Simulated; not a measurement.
# Ti2O4Na2, r2SCAN with spin-orbit coupling: a self-consistent calculation at fixed positions

Program: an electronic-structure code (development build), plane waves with its own PAW datasets. The cell is a known structure type with other elements put in, at an estimated volume. It was generated, and needn't be a real material.

## Input

Lengths are in Å, energies in eV and positions fractional. Keys for the starting density, mixing and convergence are left out.

```yaml
crystal:
  lattice:
    - [2.969486, 0.0, 0.0]
    - [-1.484743, 2.571655, 0.0]
    - [0.0, 0.0, 11.704095]
  atoms:
    - { symbol: Ti, position: [0.6667, 0.3333, 0.25], spin: 1, spin_axis: [0.0, 0.0, 1.0] }
    - { symbol: Ti, position: [0.3334, 0.6667, 0.75], spin: -1, spin_axis: [0.0, 0.0, 1.0] }
    - { symbol: O, position: [0.3333, 0.6667, 0.1418] }
    - { symbol: O, position: [0.6666, 0.3333, 0.6418] }
    - { symbol: O, position: [0.3333, 0.6667, 0.3582] }
    - { symbol: O, position: [0.6667, 0.3334, 0.8582] }
    - { symbol: Na, position: [0.0, 0.0, 0.0] }
    - { symbol: Na, position: [0.0, 0.0, 0.5] }
kpoints:
  mp_grid: { grid: [7, 7, 2], shift: [0.0, 0.0, 0.0] }
magnetization:
  noncollinear: true
  spin_orbit: true
scf:
  occupations: { method: cold, width: 0.0137 }
hamiltonian:
  pseudopotentials: { kind: paw_fr }
  xc: r2scan
basis:
  ecutwfc: 500
```

## Result

- Free energy: -10269.2844 eV per cell, -1283.6606 eV per atom (its zero depends on the PAW datasets)
- Energy extrapolated to zero smearing: -10269.2844 eV per cell
- Valence electrons: 66
- k-points at the start of the run: 98
- Spin: spinor wavefunctions
- Total spin moment of the cell: about (0.0, 0.0, 0.0) μB

Electrons near each atom are the smooth valence density's integral over a sphere (radii in Å: Ti 1.40, O 0.95, Na 1.40). The spheres may overlap, only waves up to 11 Å⁻¹ are summed, and the values aren't ionic charges. The spin moments are the program's own, under a smooth weight round each atom that overlaps its neighbours', so an atom can show some of a neighbour's spin and they needn't add up to the total.

| Atom | Electrons | Spin moment (x, y, z), μB |
|---|---|---|
| Ti 1 | 11.19 | 0.00, 0.00, 0.74 |
| Ti 2 | 11.19 | 0.00, 0.00, -0.74 |
| O 3 | 5.71 | 0.00, 0.00, 0.08 |
| O 4 | 5.71 | 0.00, 0.00, -0.08 |
| O 5 | 5.71 | 0.00, 0.00, 0.08 |
| O 6 | 5.71 | 0.00, 0.00, -0.08 |
| Na 7 | 8.47 | 0.00, 0.00, 0.00 |
| Na 8 | 8.48 | 0.00, 0.00, 0.00 |

Long-wave Fourier components of the smooth valence density, as the integral over the cell of the density times exp(-iG·r), in electrons:

| h k l | d, Å | Re | Im |
|---|---|---|---|
| 0 0 2 | 5.852 | -8.89 | 0.00 |
| 0 0 4 | 2.926 | 11.0 | 0.00 |
| 0 1 0 | 2.572 | -1.93 | 0.00 |
| 1 0 0 | 2.572 | -1.93 | 0.00 |
| 1 -1 0 | 2.572 | -1.93 | 0.00 |
| 0 1 1 | 2.512 | -0.07 | 0.00 |
| 0 1 -1 | 2.512 | 0.07 | 0.00 |
| 1 0 1 | 2.512 | 0.07 | 0.00 |
| 1 0 -1 | 2.512 | -0.06 | 0.01 |
| 1 -1 1 | 2.512 | -0.07 | 0.01 |
| 1 -1 -1 | 2.512 | 0.07 | -0.01 |
| 0 1 2 | 2.354 | 19.3 | 0.00 |
| 0 1 -2 | 2.354 | 19.3 | 0.00 |
| 1 0 2 | 2.354 | 19.3 | 0.00 |

This state isn't known to be the ground state.
